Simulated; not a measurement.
# Ca2Co2Tl2, a composed functional: a self-consistent calculation at fixed positions

Program: an electronic-structure code (development build), plane waves with its own PAW datasets. The cell is a known structure type with other elements put in, at an estimated volume. It was generated, and needn't be a real material.

## Input

Lengths are in Å, energies in eV and positions fractional. Keys for the starting density, mixing and convergence are left out.

```yaml
crystal:
  lattice:
    - [3.902034, 0.0, 0.0]
    - [0.0, 3.902034, 0.0]
    - [0.0, 0.0, 8.569905]
  atoms:
    - { symbol: Ca, position: [0.0, 0.5, 0.16], spin: 0.0 }
    - { symbol: Ca, position: [0.5, 0.0, 0.84], spin: 0.0 }
    - { symbol: Co, position: [0.0, 0.0, 0.0], spin: 3.0 }
    - { symbol: Co, position: [0.5, 0.5, 0.0], spin: 3.0 }
    - { symbol: Tl, position: [0.0, 0.5, 0.675], spin: 0.0 }
    - { symbol: Tl, position: [0.5, 0.0, 0.325], spin: 0.0 }
kpoints:
  mp_grid: { grid: [5, 5, 2], shift: [0, 0, 0] }
magnetization:
  spin_polarized: true
scf:
  occupations: { method: fermi_dirac }
hamiltonian:
  pseudopotentials: { kind: paw }
  xc:
    exchange: pbe
    correlation: pbe
    exx: { coeff: 0.363, omega: 0.267 }
basis:
  ecutwfc: 420
```

## Result

- Free energy: -36775.6001 eV per cell, -6129.2667 eV per atom (its zero depends on the PAW datasets)
- Energy extrapolated to zero smearing: -36775.5530 eV per cell
- Valence electrons: 80
- k-points at the start of the run: 12
- Spin: collinear
- Total spin moment of the cell: about 1.9 μB

Electrons near each atom are the smooth valence density's integral over a sphere (radii in Å: Ca 1.40, Co 1.39, Tl 1.40). The spheres may overlap, only waves up to 11 Å⁻¹ are summed, and the values aren't ionic charges. The spin moments are the program's own, from other spheres that don't overlap.

| Atom | Electrons | Spin moment, μB |
|---|---|---|
| Ca 1 | 8.98 | -0.10 |
| Ca 2 | 8.98 | -0.10 |
| Co 3 | 16.80 | 1.44 |
| Co 4 | 16.80 | 1.44 |
| Tl 5 | 11.25 | -0.05 |
| Tl 6 | 11.25 | -0.05 |

Long-wave Fourier components of the smooth valence density, as its integral over the cell times exp(-iG·r), in electrons:

| h k l | d, Å | Re | Im |
|---|---|---|---|
| 0 0 1 | 8.570 | 31.6 | 0.00 |
| 0 0 2 | 4.285 | 12.3 | 0.00 |
| 0 1 1 | 3.551 | 0.00 | -3.73 |
| 0 1 -1 | 3.551 | 0.00 | 3.73 |
| 1 0 1 | 3.551 | 0.00 | 3.73 |
| 1 0 -1 | 3.551 | 0.00 | -3.73 |
| 0 1 2 | 2.885 | 0.00 | 20.5 |
| 0 1 -2 | 2.885 | 0.00 | -20.5 |
| 1 0 2 | 2.885 | 0.00 | -20.5 |
| 1 0 -2 | 2.885 | 0.00 | 20.5 |
| 0 0 3 | 2.857 | 26.9 | 0.00 |
| 1 1 0 | 2.759 | 1.27 | 0.00 |
| 1 -1 0 | 2.759 | 1.27 | 0.00 |
| 1 1 1 | 2.626 | 23.4 | 0.00 |

This state isn't known to be the ground state.
